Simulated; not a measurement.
# Fe2V4O8, PBE: a self-consistent calculation at fixed positions

Program: an electronic-structure code (development build), plane waves with its own PAW datasets. The cell is disordered. It was generated, and needn't be a real material.

## Input

Lengths are in Å, energies in eV and positions fractional. Keys for the starting density, mixing and convergence are left out.

```yaml
crystal:
  lattice:
    - [5.583806, 0.79135, 2.291939]
    - [-0.193805, 6.078872, 0.497715]
    - [-0.40975, 0.793558, 4.807247]
  atoms:
    - { symbol: Fe, position: [0.976551, 0.518055, 0.973842] }
    - { symbol: Fe, position: [0.661937, 0.988212, 0.860105] }
    - { symbol: V, position: [0.310383, 0.239044, 0.179193] }
    - { symbol: V, position: [0.224768, 0.769915, 0.443008] }
    - { symbol: V, position: [0.099232, 0.096951, 0.80815] }
    - { symbol: V, position: [0.626276, 0.527431, 0.700201] }
    - { symbol: O, position: [0.608894, 0.501838, 0.213737] }
    - { symbol: O, position: [0.741983, 0.746603, 0.22832] }
    - { symbol: O, position: [0.361712, 0.396584, 0.534982] }
    - { symbol: O, position: [0.283171, 0.628772, 0.027936] }
    - { symbol: O, position: [0.804418, 0.176225, 0.409683] }
    - { symbol: O, position: [0.023268, 0.450609, 0.538686] }
    - { symbol: O, position: [0.616983, 0.030222, 0.321546] }
    - { symbol: O, position: [0.835845, 0.87097, 0.4542] }
kpoints:
  mp_grid: { grid: [3, 3, 4], shift: [0.5, 0.5, 0.5] }
magnetization:
  spin_polarized: false
scf:
  occupations: { method: fermi_dirac, width: 0.0201 }
  lower_state_search: "off"
hamiltonian:
  pseudopotentials: { kind: paw }
  xc: pbe
basis:
  ecutwfc: 420
```

## Result

- Free energy: -25123.2775 eV per cell, -1794.5198 eV per atom (its zero depends on the PAW datasets)
- Energy extrapolated to zero smearing: -25123.2607 eV per cell
- Valence electrons: 132
- k-points at the start of the run: 18
- Spin: not polarised

Electrons near each atom are the smooth valence density's integral over a sphere (radii in Å: Fe 1.40, V 1.40, O 0.95). The spheres may overlap, only waves up to 11 Å⁻¹ are summed, and the values aren't ionic charges.

| Atom | Electrons |
|---|---|
| Fe 1 | 15.42 |
| Fe 2 | 15.35 |
| V 3 | 11.82 |
| V 4 | 11.71 |
| V 5 | 11.67 |
| V 6 | 11.70 |
| O 7 | 5.43 |
| O 8 | 5.48 |
| O 9 | 5.47 |
| O 10 | 5.48 |
| O 11 | 5.38 |
| O 12 | 5.48 |
| O 13 | 5.44 |
| O 14 | 5.48 |

Long-wave Fourier components of the smooth valence density, as the integral over the cell of the density times exp(-iG·r), in electrons:

| h k l | d, Å | Re | Im |
|---|---|---|---|
| 0 1 0 | 5.907 | -7.07 | 0.55 |
| 1 0 0 | 5.769 | 2.36 | 6.29 |
| 0 0 1 | 4.532 | 2.59 | 1.55 |
| 1 1 0 | 4.254 | -12.5 | 8.84 |
| 1 0 1 | 4.216 | -2.69 | 8.46 |
| 0 1 1 | 4.042 | -1.20 | -2.19 |
| 1 -1 0 | 4.011 | 2.09 | 6.96 |
| 1 1 1 | 3.912 | -11.6 | 2.30 |
| 0 1 -1 | 3.271 | -4.22 | -5.65 |
| 1 0 -1 | 3.143 | 9.66 | -4.80 |
| 1 -1 1 | 3.093 | -9.53 | 2.45 |
| 0 2 0 | 2.953 | 22.3 | -9.23 |
| 1 -1 -1 | 2.921 | 1.14 | 0.59 |
| 2 0 0 | 2.884 | -14.0 | -17.0 |

This state isn't known to be the ground state. Spin polarisation was switched off, and a magnetic state may lie much lower.
